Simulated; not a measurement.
# Rh2SmGe2, PBE: a self-consistent calculation at fixed positions

Program: an electronic-structure code (development build), plane waves with its own PAW datasets. The cell matches entry 1538020 of the Crystallography Open Database, at 1.010 times its volume per atom.

## Input

Lengths are in Å, energies in eV and positions fractional. Keys for the starting density, mixing and convergence are left out.

```yaml
crystal:
  lattice:
    - [0.0, 4.138136, 0.0]
    - [4.138136, 0.0, 0.0]
    - [2.069068, 2.069068, -5.168908]
  atoms:
    - { symbol: Rh, position: [0.75, 0.25, 0.5] }
    - { symbol: Rh, position: [0.25, 0.75, 0.5] }
    - { symbol: Sm, position: [0.0, 0.0, 0.0] }
    - { symbol: Ge, position: [0.375, 0.375, 0.25] }
    - { symbol: Ge, position: [0.625, 0.625, 0.75] }
kpoints:
  mp_grid: { grid: [5, 5, 4], shift: [0.5, 0.5, 0.5] }
magnetization:
  spin_polarized: false
scf:
  occupations: { method: fermi_dirac }
  lower_state_search: "off"
hamiltonian:
  pseudopotentials: { kind: paw }
  xc: pbe
basis:
  ecutwfc: 420
```

## Result

- Free energy: -29640.1337 eV per cell, -5928.0267 eV per atom (its zero depends on the PAW datasets)
- Energy extrapolated to zero smearing: -29639.7093 eV per cell
- Valence electrons: 78
- k-points at the start of the run: 30
- Spin: not polarised

Electrons near each atom are the smooth valence density's integral over a sphere (radii in Å: Rh 1.40, Sm 1.40, Ge 1.40). The spheres may overlap, only waves up to 11 Å⁻¹ are summed, and the values aren't ionic charges.

| Atom | Electrons |
|---|---|
| Rh 1 | 16.47 |
| Rh 2 | 16.47 |
| Sm 3 | 13.79 |
| Ge 4 | 13.41 |
| Ge 5 | 13.41 |

Long-wave Fourier components of the smooth valence density, as its integral over the cell times exp(-iG·r), in electrons:

| h k l | d, Å | Re | Im |
|---|---|---|---|
| 0 0 1 | 5.169 | -16.3 | 0.00 |
| 0 1 0 | 3.842 | -4.83 | 0.00 |
| 0 1 1 | 3.842 | -4.83 | 0.00 |
| 1 0 0 | 3.842 | -4.83 | 0.00 |
| 1 0 1 | 3.842 | -4.83 | 0.00 |
| 1 1 1 | 2.926 | 6.46 | 0.00 |
| 1 -1 0 | 2.926 | 6.46 | 0.00 |
| 0 1 2 | 2.648 | 20.2 | 0.00 |
| 0 1 -1 | 2.648 | 20.2 | 0.00 |
| 1 0 2 | 2.648 | 20.2 | 0.00 |
| 1 0 -1 | 2.648 | 20.2 | 0.00 |
| 0 0 2 | 2.584 | 8.10 | 0.00 |
| 1 1 0 | 2.546 | 25.5 | 0.00 |
| 1 1 2 | 2.546 | 25.5 | 0.00 |

This state isn't known to be the ground state.
